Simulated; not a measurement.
# CdMgC2O6, PBE: a self-consistent calculation at fixed positions

Program: an electronic-structure code (development build), plane waves with its own PAW datasets. The cell is strained, with displaced atoms. It was generated, and needn't be a real material.

## Input

Lengths are in Å, energies in eV and positions fractional. Keys for the starting density, mixing and convergence are left out.

```yaml
crystal:
  lattice:
    - [2.25826, 4.124524, -0.07327]
    - [-2.415245, 4.215159, 0.096065]
    - [-0.132486, -2.765531, 5.219275]
  atoms:
    - { symbol: Cd, position: [0.005298, 0.989943, 0.99615] }
    - { symbol: Mg, position: [0.496538, 0.507292, 0.499409] }
    - { symbol: C, position: [0.246849, 0.245545, 0.731862] }
    - { symbol: C, position: [0.756747, 0.760844, 0.26996] }
    - { symbol: O, position: [0.762428, 0.761888, 0.835619] }
    - { symbol: O, position: [0.310236, 0.761499, 0.838399] }
    - { symbol: O, position: [0.764052, 0.308872, 0.833584] }
    - { symbol: O, position: [0.239903, 0.230152, 0.158599] }
    - { symbol: O, position: [0.682433, 0.240078, 0.164668] }
    - { symbol: O, position: [0.232938, 0.688218, 0.15798] }
kpoints:
  mp_grid: { grid: [5, 5, 4], shift: [0.5, 0.5, 0.5] }
magnetization:
  spin_polarized: false
scf:
  occupations: { method: gaussian, width: 0.0139 }
  lower_state_search: "off"
hamiltonian:
  pseudopotentials: { kind: paw }
  xc: pbe
basis:
  ecutwfc: 420
```

## Result

- Free energy: -14046.7813 eV per cell, -1404.6781 eV per atom (its zero depends on the PAW datasets)
- Energy extrapolated to zero smearing: -14046.7811 eV per cell
- Valence electrons: 74
- k-points at the start of the run: 50
- Spin: not polarised

Electrons near each atom are the smooth valence density's integral over a sphere (radii in Å: Cd 1.40, Mg 1.40, C 1.06, O 0.95). The spheres may overlap, only waves up to 11 Å⁻¹ are summed, and the values aren't ionic charges.

| Atom | Electrons |
|---|---|
| Cd 1 | 22.85 |
| Mg 2 | 9.22 |
| C 3 | 2.82 |
| C 4 | 2.82 |
| O 5 | 5.67 |
| O 6 | 5.71 |
| O 7 | 5.71 |
| O 8 | 5.64 |
| O 9 | 5.60 |
| O 10 | 5.80 |

Long-wave Fourier components of the smooth valence density, as its integral over the cell times exp(-iG·r), in electrons:

| h k l | d, Å | Re | Im |
|---|---|---|---|
| 0 0 1 | 5.217 | 24.8 | 0.59 |
| 0 1 0 | 4.065 | 5.78 | 1.33 |
| 1 1 -1 | 4.024 | 5.53 | 0.32 |
| 1 0 0 | 3.825 | 5.32 | -0.74 |
| 1 1 0 | 3.684 | 25.3 | 0.56 |
| 1 0 -1 | 3.654 | 25.2 | -1.37 |
| 0 1 -1 | 3.562 | 24.9 | 0.54 |
| 0 1 1 | 2.939 | 15.0 | 0.76 |
| 1 1 -2 | 2.848 | 14.4 | -0.63 |
| 1 0 1 | 2.719 | 14.0 | -0.27 |
| 0 0 2 | 2.608 | 4.33 | 0.42 |
| 1 0 -2 | 2.541 | 14.0 | -1.80 |
| 1 1 1 | 2.507 | 13.6 | 0.89 |
| 1 2 -1 | 2.428 | 13.6 | 0.14 |

This state isn't known to be the ground state.
